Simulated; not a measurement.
# CoCr, LDA with spin-orbit coupling: a self-consistent calculation at fixed positions

Program: an electronic-structure code (development build), plane waves with its own PAW datasets. The cell is a known structure type with other elements put in, at an estimated volume. It was generated, and needn't be a real material.

## Input

Lengths are in Å, energies in eV and positions fractional. Keys for the starting density, mixing and convergence are left out.

```yaml
crystal:
  lattice:
    - [2.55727357, 0.0, 0.0]
    - [-1.27863678, 2.21466387, 0.0]
    - [0.0, 0.0, 4.14278318]
  atoms:
    - { symbol: Co, position: [0.333333333, 0.666666667, 0.25], spin: 2.44, spin_axis: [0.41105, -0.03954, 0.91076] }
    - { symbol: Cr, position: [0.666666667, 0.333333333, 0.75], spin: 2.44, spin_axis: [-0.66939, 0.14306, -0.72901] }
kpoints:
  mp_grid: { grid: [8, 8, 4], shift: [0.0, 0.0, 0.0] }
magnetization:
  noncollinear: true
  spin_orbit: true
scf:
  occupations: { method: fermi_dirac }
hamiltonian:
  pseudopotentials: { kind: paw_fr }
  xc: lda
basis:
  ecutwfc: 420
```

## Result

The moments were held by a constraint that the input above leaves out: spin_locking {"lock_directions": true}.

- Free energy: -8385.8105 eV per cell, -4192.9052 eV per atom (its zero depends on the PAW datasets)
- Energy extrapolated to zero smearing: -8385.7661 eV per cell
- Valence electrons: 31
- k-points at the start of the run: 256
- Spin: spinor wavefunctions
- Total spin moment of the cell: about (0.1, 0.0, 0.2) μB

Electrons near each atom are the smooth valence density's integral over a sphere (radii in Å: Co 1.39, Cr 1.40). The spheres may overlap, only waves up to 11 Å⁻¹ are summed, and the values aren't ionic charges. The spin moments are the program's own, under a smooth weight round each atom that overlaps its neighbours', so an atom can show some of a neighbour's spin and they needn't add up to the total.

| Atom | Electrons | Spin moment (x, y, z), μB |
|---|---|---|
| Co 1 | 17.03 | 0.11, -0.01, 0.24 |
| Cr 2 | 13.80 | -0.04, 0.01, -0.04 |

Long-wave Fourier components of the smooth valence density, as its integral over the cell times exp(-iG·r), in electrons:

| h k l | d, Å | Re | Im |
|---|---|---|---|
| 0 0 1 | 4.143 | 0.00 | -3.20 |
| 1 0 0 | 2.215 | -8.80 | -2.68 |
| 1 -1 0 | 2.215 | -8.80 | 2.68 |
| 0 1 0 | 2.215 | -8.80 | 2.68 |
| 0 0 2 | 2.071 | -16.6 | 0.00 |
| 1 0 1 | 1.953 | -13.6 | 1.48 |
| 1 0 -1 | 1.953 | 13.6 | -1.48 |
| 1 -1 1 | 1.953 | 13.6 | 1.48 |
| 1 -1 -1 | 1.953 | -13.6 | -1.48 |
| 0 1 1 | 1.953 | 13.6 | 1.48 |
| 0 1 -1 | 1.953 | -13.6 | -1.48 |
| 1 0 2 | 1.513 | 5.82 | 2.24 |
| 1 0 -2 | 1.513 | 5.82 | 2.24 |
| 1 -1 2 | 1.513 | 5.82 | -2.24 |
